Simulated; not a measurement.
# GeF6Rb2, PBEsol: a self-consistent calculation at fixed positions

Program: an electronic-structure code (development build), plane waves with its own PAW datasets. The cell is a known structure type with other elements put in, at an estimated volume, with no exact symmetry. It was generated, and needn't be a real material.

## Input

Lengths are in Å, energies in eV and positions fractional. Keys for the starting density, mixing and convergence are left out.

```yaml
crystal:
  lattice:
    - [3.05988659, 5.27220574, -0.02616465]
    - [-2.82109063, 5.13433725, -0.0560435]
    - [0.02352231, -0.03736499, 4.83391452]
  atoms:
    - { symbol: Ge, position: [0.977978, 0.014631, 0.997042] }
    - { symbol: F, position: [0.314154, 0.833623, 0.219822] }
    - { symbol: F, position: [0.869709, 0.275785, 0.175736] }
    - { symbol: F, position: [0.852657, 0.844047, 0.244978] }
    - { symbol: F, position: [0.158307, 0.126285, 0.802947] }
    - { symbol: F, position: [0.212329, 0.660507, 0.758403] }
    - { symbol: F, position: [0.691253, 0.1723, 0.764654] }
    - { symbol: Rb, position: [0.284932, 0.35542, 0.272178] }
    - { symbol: Rb, position: [0.66209, 0.673886, 0.69928] }
kpoints:
  mp_grid: { grid: [4, 4, 4], shift: [0.5, 0.0, 0.0] }
magnetization:
  spin_polarized: false
scf:
  occupations: { method: gaussian, width: 0.0555 }
  lower_state_search: "off"
hamiltonian:
  pseudopotentials: { kind: paw }
  xc: pbesol
basis:
  ecutwfc: 420
```

## Result

- Free energy: -15496.2027 eV per cell, -1721.8003 eV per atom (its zero depends on the PAW datasets)
- Energy extrapolated to zero smearing: -15496.2027 eV per cell
- Valence electrons: 74
- k-points at the start of the run: 32
- Spin: not polarised

Electrons near each atom are the smooth valence density's integral over a sphere (radii in Å: Ge 1.40, F 0.96, Rb 1.40). The spheres may overlap, only waves up to 11 Å⁻¹ are summed, and the values aren't ionic charges.

| Atom | Electrons |
|---|---|
| Ge 1 | 15.01 |
| F 2 | 6.66 |
| F 3 | 6.91 |
| F 4 | 6.66 |
| F 5 | 6.72 |
| F 6 | 6.63 |
| F 7 | 6.68 |
| Rb 8 | 7.47 |
| Rb 9 | 7.47 |

Long-wave Fourier components of the smooth valence density, as its integral over the cell times exp(-iG·r), in electrons:

| h k l | d, Å | Re | Im |
|---|---|---|---|
| 1 0 0 | 5.221 | 15.2 | -1.17 |
| 1 1 0 | 5.199 | 17.3 | -1.01 |
| 0 1 0 | 5.017 | 14.5 | -0.55 |
| 0 0 1 | 4.833 | 15.9 | 0.40 |
| 1 1 -1 | 3.568 | 12.3 | -5.74 |
| 1 0 1 | 3.549 | 12.6 | -3.38 |
| 1 0 -1 | 3.544 | 14.3 | 4.13 |
| 1 1 1 | 3.512 | 15.1 | 0.10 |
| 0 1 -1 | 3.510 | 12.0 | -4.05 |
| 0 1 1 | 3.452 | 13.6 | -5.67 |
| 2 1 0 | 3.048 | 6.60 | 0.66 |
| 1 -1 0 | 2.938 | 7.06 | 7.56 |
| 1 2 0 | 2.926 | 8.12 | -4.12 |
| 2 0 0 | 2.610 | -11.7 | 4.01 |

This state isn't known to be the ground state.
